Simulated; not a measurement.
# YSn6Be6, r2SCAN: a self-consistent calculation at fixed positions

Program: an electronic-structure code (development build), plane waves with its own PAW datasets. The cell is a known structure type with other elements put in, at an estimated volume, with no exact symmetry. It was generated, and needn't be a real material.

## Input

Lengths are in Å, energies in eV and positions fractional. Keys for the starting density, mixing and convergence are left out.

```yaml
crystal:
  lattice:
    - [2.65773177, 4.71602531, -0.03026376]
    - [-2.67283894, 4.72474688, 0.00476474]
    - [-0.05715367, -0.02402038, 8.78201578]
  atoms:
    - { symbol: "Y", position: [0.058856, 0.935456, 0.010671] }
    - { symbol: Sn, position: [0.33777, 0.242461, 0.476131] }
    - { symbol: Sn, position: [0.599427, 0.640654, 0.49365] }
    - { symbol: Sn, position: [0.30695, 0.3393, 0.021516] }
    - { symbol: Sn, position: [0.684061, 0.606861, 0.98935] }
    - { symbol: Sn, position: [0.027496, 0.030319, 0.672651] }
    - { symbol: Sn, position: [0.953052, 0.016222, 0.389937] }
    - { symbol: Be, position: [0.478747, 0.61562, 0.799229] }
    - { symbol: Be, position: [0.49317, 0.951939, 0.759438] }
    - { symbol: Be, position: [0.038968, 0.520378, 0.760166] }
    - { symbol: Be, position: [0.001207, 0.564574, 0.279608] }
    - { symbol: Be, position: [0.526867, 0.96762, 0.260812] }
    - { symbol: Be, position: [0.555665, 0.480447, 0.260285] }
kpoints:
  mp_grid: { grid: [4, 4, 2], shift: [0.5, 0.5, 0.0] }
magnetization:
  spin_polarized: false
scf:
  occupations: { method: fermi_dirac }
  lower_state_search: "off"
hamiltonian:
  pseudopotentials: { kind: paw }
  xc: r2scan
basis:
  ecutwfc: 500
```

## Result

- Free energy: -40641.9732 eV per cell, -3126.3056 eV per atom (its zero depends on the PAW datasets)
- Energy extrapolated to zero smearing: -40641.8948 eV per cell
- Valence electrons: 107
- k-points at the start of the run: 16
- Spin: not polarised

Electrons near each atom are the smooth valence density's integral over a sphere (radii in Å: Y 1.40, Sn 1.40, Be 1.31). The spheres may overlap, only waves up to 11 Å⁻¹ are summed, and the values aren't ionic charges.

| Atom | Electrons |
|---|---|
| Y 1 | 9.03 |
| Sn 2 | 12.53 |
| Sn 3 | 12.46 |
| Sn 4 | 12.47 |
| Sn 5 | 12.67 |
| Sn 6 | 12.52 |
| Sn 7 | 12.52 |
| Be 8 | 2.43 |
| Be 9 | 1.90 |
| Be 10 | 1.55 |
| Be 11 | 1.78 |
| Be 12 | 1.85 |
| Be 13 | 1.83 |

Long-wave Fourier components of the smooth valence density, as its integral over the cell times exp(-iG·r), in electrons:

| h k l | d, Å | Re | Im |
|---|---|---|---|
| 0 0 1 | 8.781 | -5.94 | -0.86 |
| 1 1 0 | 4.720 | 8.04 | -9.53 |
| 0 1 0 | 4.648 | 5.81 | -3.03 |
| 1 0 0 | 4.635 | 3.19 | -4.57 |
| 0 0 2 | 4.391 | 38.3 | 4.95 |
| 1 1 -1 | 4.167 | -12.6 | 0.15 |
| 1 1 1 | 4.148 | 2.05 | 7.09 |
| 1 0 -1 | 4.123 | -1.35 | -5.15 |
| 0 1 1 | 4.123 | -15.7 | 7.22 |
| 0 1 -1 | 4.093 | -11.2 | 2.14 |
| 1 0 1 | 4.075 | 1.12 | 1.74 |
| 1 1 -2 | 3.224 | -8.52 | -3.51 |
| 1 0 -2 | 3.210 | -9.11 | -1.33 |
| 1 1 2 | 3.206 | -11.5 | -3.91 |

This state isn't known to be the ground state.
